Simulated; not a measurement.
# PdMn3N, ωPBEh: a self-consistent calculation at fixed positions

Program: an electronic-structure code (development build), plane waves with its own PAW datasets. The cell matches entry 1009045 of the Crystallography Open Database, at 1.028 times its volume per atom.

## Input

Lengths are in Å, energies in eV and positions fractional. Keys for the starting density, mixing and convergence are left out.

```yaml
crystal:
  lattice:
    - [4.015294, 0.0, 0.0]
    - [0.0, 4.015294, 0.0]
    - [0.0, 0.0, 4.015294]
  atoms:
    - { symbol: Pd, position: [0.0, 0.0, 0.0], spin: 1.0 }
    - { symbol: Mn, position: [0.0, 0.5, 0.5], spin: 4.5 }
    - { symbol: Mn, position: [0.5, 0.0, 0.5], spin: 4.5 }
    - { symbol: Mn, position: [0.5, 0.5, 0.0], spin: 4.5 }
    - { symbol: "N", position: [0.5, 0.5, 0.5] }
kpoints:
  mp_grid: { grid: [3, 3, 3], shift: [0, 0, 0] }
magnetization:
  spin_polarized: true
scf:
  occupations: { method: cold, width: 0.0158 }
hamiltonian:
  pseudopotentials: { kind: paw }
  xc: wpbeh
basis:
  ecutwfc: 420
```

## Result

The hybrid ran on the mesh above. Its free energy and density were then corrected to a 5×5×5 mesh, by adding the change that a PBE run showed between the two meshes.

- Free energy: -19055.5812 eV per cell, -3811.1162 eV per atom (its zero depends on the PAW datasets)
- Valence electrons: 68
- Spin: collinear
- Total spin moment of the cell: about 4.1 μB

Electrons near each atom are the smooth valence density's integral over a sphere (radii in Å: Pd 1.40, Mn 1.40, N 1.02). The spheres may overlap, only waves up to 11 Å⁻¹ are summed, and the values aren't ionic charges. The spin moments are the program's own, from other spheres that don't overlap.

| Atom | Electrons | Spin moment, μB |
|---|---|---|
| Pd 1 | 17.42 | 0.06 |
| Mn 2 | 14.54 | -3.56 |
| Mn 3 | 14.57 | 3.59 |
| Mn 4 | 14.57 | 3.59 |
| N 5 | 5.14 | -0.04 |

Long-wave Fourier components of the smooth valence density, as its integral over the cell times exp(-iG·r), in electrons:

| h k l | d, Å | Re | Im |
|---|---|---|---|
| 0 0 1 | 4.015 | -1.89 | 0.00 |
| 0 1 0 | 4.015 | -1.89 | 0.00 |
| 1 0 0 | 4.015 | -1.96 | 0.00 |
| 0 1 1 | 2.839 | 4.43 | 0.00 |
| 0 1 -1 | 2.839 | 4.43 | 0.00 |
| 1 0 1 | 2.839 | 4.44 | 0.00 |
| 1 0 -1 | 2.839 | 4.44 | 0.00 |
| 1 1 0 | 2.839 | 4.44 | 0.00 |
| 1 -1 0 | 2.839 | 4.44 | 0.00 |
| 1 1 1 | 2.318 | 32.2 | 0.00 |
| 1 1 -1 | 2.318 | 32.2 | 0.00 |
| 1 -1 1 | 2.318 | 32.2 | 0.00 |
| 1 -1 -1 | 2.318 | 32.2 | 0.00 |
| 0 0 2 | 2.008 | 32.2 | 0.00 |

This state isn't known to be the ground state.
